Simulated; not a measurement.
# Rh2YSi2, PBEsol: a self-consistent calculation at fixed positions

Program: an electronic-structure code (development build), plane waves with its own PAW datasets. The cell matches entry 1539353 of the Crystallography Open Database, at 0.977 times its volume per atom.

## Input

Lengths are in Å, energies in eV and positions fractional. Keys for the starting density, mixing and convergence are left out.

```yaml
crystal:
  lattice:
    - [0.0, 3.992396, 0.0]
    - [3.992396, 0.0, 0.0]
    - [1.996198, 1.996198, -4.912344]
  atoms:
    - { symbol: Rh, position: [0.75, 0.25, 0.5] }
    - { symbol: Rh, position: [0.25, 0.75, 0.5] }
    - { symbol: "Y", position: [0.0, 0.0, 0.0] }
    - { symbol: Si, position: [0.375, 0.375, 0.25] }
    - { symbol: Si, position: [0.625, 0.625, 0.75] }
kpoints:
  mp_grid: { grid: [5, 5, 4], shift: [0.0, 0.0, 0.5] }
magnetization:
  spin_polarized: false
scf:
  occupations: { method: fermi_dirac }
  lower_state_search: "off"
hamiltonian:
  pseudopotentials: { kind: paw }
  xc: pbesol
basis:
  ecutwfc: 420
```

## Result

- Free energy: -17721.4637 eV per cell, -3544.2927 eV per atom (its zero depends on the PAW datasets)
- Energy extrapolated to zero smearing: -17721.4303 eV per cell
- Valence electrons: 53
- k-points at the start of the run: 30
- Spin: not polarised

Electrons near each atom are the smooth valence density's integral over a sphere (radii in Å: Rh 1.40, Y 1.40, Si 1.40). The spheres may overlap, only waves up to 11 Å⁻¹ are summed, and the values aren't ionic charges.

| Atom | Electrons |
|---|---|
| Rh 1 | 16.73 |
| Rh 2 | 16.73 |
| Y 3 | 8.93 |
| Si 4 | 4.07 |
| Si 5 | 4.07 |

Long-wave Fourier components of the smooth valence density, as its integral over the cell times exp(-iG·r), in electrons:

| h k l | d, Å | Re | Im |
|---|---|---|---|
| 0 0 1 | 4.912 | -20.3 | 0.00 |
| 0 1 0 | 3.699 | 4.04 | 0.00 |
| 0 1 1 | 3.699 | 4.04 | 0.00 |
| 1 0 0 | 3.699 | 4.04 | 0.00 |
| 1 0 1 | 3.699 | 4.04 | 0.00 |
| 1 1 1 | 2.823 | -13.7 | 0.00 |
| 1 -1 0 | 2.823 | -13.7 | 0.00 |
| 0 1 2 | 2.532 | 5.03 | 0.00 |
| 0 1 -1 | 2.532 | 5.03 | 0.00 |
| 1 0 2 | 2.532 | 5.03 | 0.00 |
| 1 0 -1 | 2.532 | 5.03 | 0.00 |
| 0 0 2 | 2.456 | 20.4 | 0.00 |
| 1 1 0 | 2.448 | 21.4 | 0.00 |
| 1 1 2 | 2.448 | 21.4 | 0.00 |

This state isn't known to be the ground state.
